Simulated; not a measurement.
# YTl, a composed functional: a self-consistent calculation at fixed positions

Program: an electronic-structure code (development build), plane waves with its own PAW datasets. The cell matches entry 1527195 of the Crystallography Open Database, at 1.042 times its volume per atom.

## Input

Lengths are in Å, energies in eV and positions fractional. Keys for the starting density, mixing and convergence are left out.

```yaml
crystal:
  lattice:
    - [3.802156, 0.0, 0.0]
    - [0.0, 3.802156, 0.0]
    - [0.0, 0.0, 3.802156]
  atoms:
    - { symbol: "Y", position: [0.5, 0.5, 0.5] }
    - { symbol: Tl, position: [0.0, 0.0, 0.0] }
kpoints:
  mp_grid: { grid: [5, 5, 5], shift: [0.0, 0.0, 0.0] }
magnetization:
  spin_polarized: false
scf:
  occupations: { method: fermi_dirac }
  lower_state_search: "off"
hamiltonian:
  pseudopotentials: { kind: paw }
  xc:
    exchange: { pbe: { weight: 1.0, kappa: 0.457, mu: 0.1216 } }
    correlation: { pbe: { weight: 1.0, beta: 0.0636 } }
basis:
  ecutwfc: 420
```

## Result

- Free energy: -15056.5649 eV per cell, -7528.2825 eV per atom (its zero depends on the PAW datasets)
- Energy extrapolated to zero smearing: -15056.5429 eV per cell
- Valence electrons: 24
- k-points at the start of the run: 10
- Spin: not polarised

Electrons near each atom are the smooth valence density's integral over a sphere (radii in Å: Y 1.40, Tl 1.40). The spheres may overlap, only waves up to 11 Å⁻¹ are summed, and the values aren't ionic charges.

| Atom | Electrons |
|---|---|
| Y 1 | 8.80 |
| Tl 2 | 11.39 |

Long-wave Fourier components of the smooth valence density, as its integral over the cell times exp(-iG·r), in electrons:

| h k l | d, Å | Re | Im |
|---|---|---|---|
| 0 0 1 | 3.802 | 2.04 | 0.00 |
| 0 1 0 | 3.802 | 2.04 | 0.00 |
| 1 0 0 | 3.802 | 2.04 | 0.00 |
| 0 1 1 | 2.688 | 10.6 | 0.00 |
| 0 1 -1 | 2.688 | 10.6 | 0.00 |
| 1 0 1 | 2.688 | 10.6 | 0.00 |
| 1 0 -1 | 2.688 | 10.6 | 0.00 |
| 1 1 0 | 2.688 | 10.6 | 0.00 |
| 1 -1 0 | 2.688 | 10.6 | 0.00 |
| 1 1 1 | 2.195 | 0.97 | 0.00 |
| 1 1 -1 | 2.195 | 0.97 | 0.00 |
| 1 -1 1 | 2.195 | 0.97 | 0.00 |
| 1 -1 -1 | 2.195 | 0.97 | 0.00 |
| 0 0 2 | 1.901 | 5.97 | 0.00 |

This state isn't known to be the ground state.
